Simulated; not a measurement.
# AuTmSn, PBE: a self-consistent calculation at fixed positions

Program: an electronic-structure code (development build), plane waves with its own PAW datasets. The cell is strained, with displaced atoms. It was generated, and needn't be a real material.

## Input

Lengths are in Å, energies in eV and positions fractional. Keys for the starting density, mixing and convergence are left out.

```yaml
crystal:
  lattice:
    - [-0.057251, 3.302933, 3.289862]
    - [3.247892, -0.011642, 3.244254]
    - [3.243842, 3.253274, -0.007592]
  atoms:
    - { symbol: Au, position: [0.259837, 0.224147, 0.236196] }
    - { symbol: Tm, position: [0.51033, 0.523989, 0.535239] }
    - { symbol: Sn, position: [0.971275, 0.037908, 0.002811] }
kpoints:
  mp_grid: { grid: [5, 5, 5], shift: [0.0, 0.5, 0.5] }
magnetization:
  spin_polarized: false
scf:
  occupations: { method: fermi_dirac }
  lower_state_search: "off"
hamiltonian:
  pseudopotentials: { kind: paw }
  xc: pbe
basis:
  ecutwfc: 420
```

## Result

- Free energy: -32086.4606 eV per cell, -10695.4869 eV per atom (its zero depends on the PAW datasets)
- Energy extrapolated to zero smearing: -32086.2535 eV per cell
- Valence electrons: 56
- k-points at the start of the run: 63
- Spin: not polarised

Electrons near each atom are the smooth valence density's integral over a sphere (radii in Å: Au 1.40, Tm 1.40, Sn 1.40). The spheres may overlap, only waves up to 11 Å⁻¹ are summed, and the values aren't ionic charges.

| Atom | Electrons |
|---|---|
| Au 1 | 18.12 |
| Tm 2 | 21.00 |
| Sn 3 | 12.40 |

Long-wave Fourier components of the smooth valence density, as its integral over the cell times exp(-iG·r), in electrons:

| h k l | d, Å | Re | Im |
|---|---|---|---|
| 1 0 0 | 3.842 | -8.99 | -11.1 |
| 0 1 0 | 3.771 | -5.79 | -13.3 |
| 0 0 1 | 3.765 | -6.32 | -10.1 |
| 1 1 1 | 3.753 | -8.96 | 20.4 |
| 1 0 1 | 3.283 | 11.9 | -3.56 |
| 0 1 1 | 3.274 | 11.7 | -11.3 |
| 1 1 0 | 3.270 | 12.4 | -5.30 |
| 1 -1 0 | 2.340 | 27.7 | 1.72 |
| 1 0 -1 | 2.333 | 28.0 | 1.99 |
| 2 1 1 | 2.330 | 26.7 | -4.66 |
| 0 1 -1 | 2.304 | 27.8 | 0.23 |
| 1 1 2 | 2.297 | 24.9 | -6.28 |
| 1 2 1 | 2.295 | 24.9 | -6.24 |
| 2 0 1 | 1.998 | -5.81 | 12.7 |

This state isn't known to be the ground state.
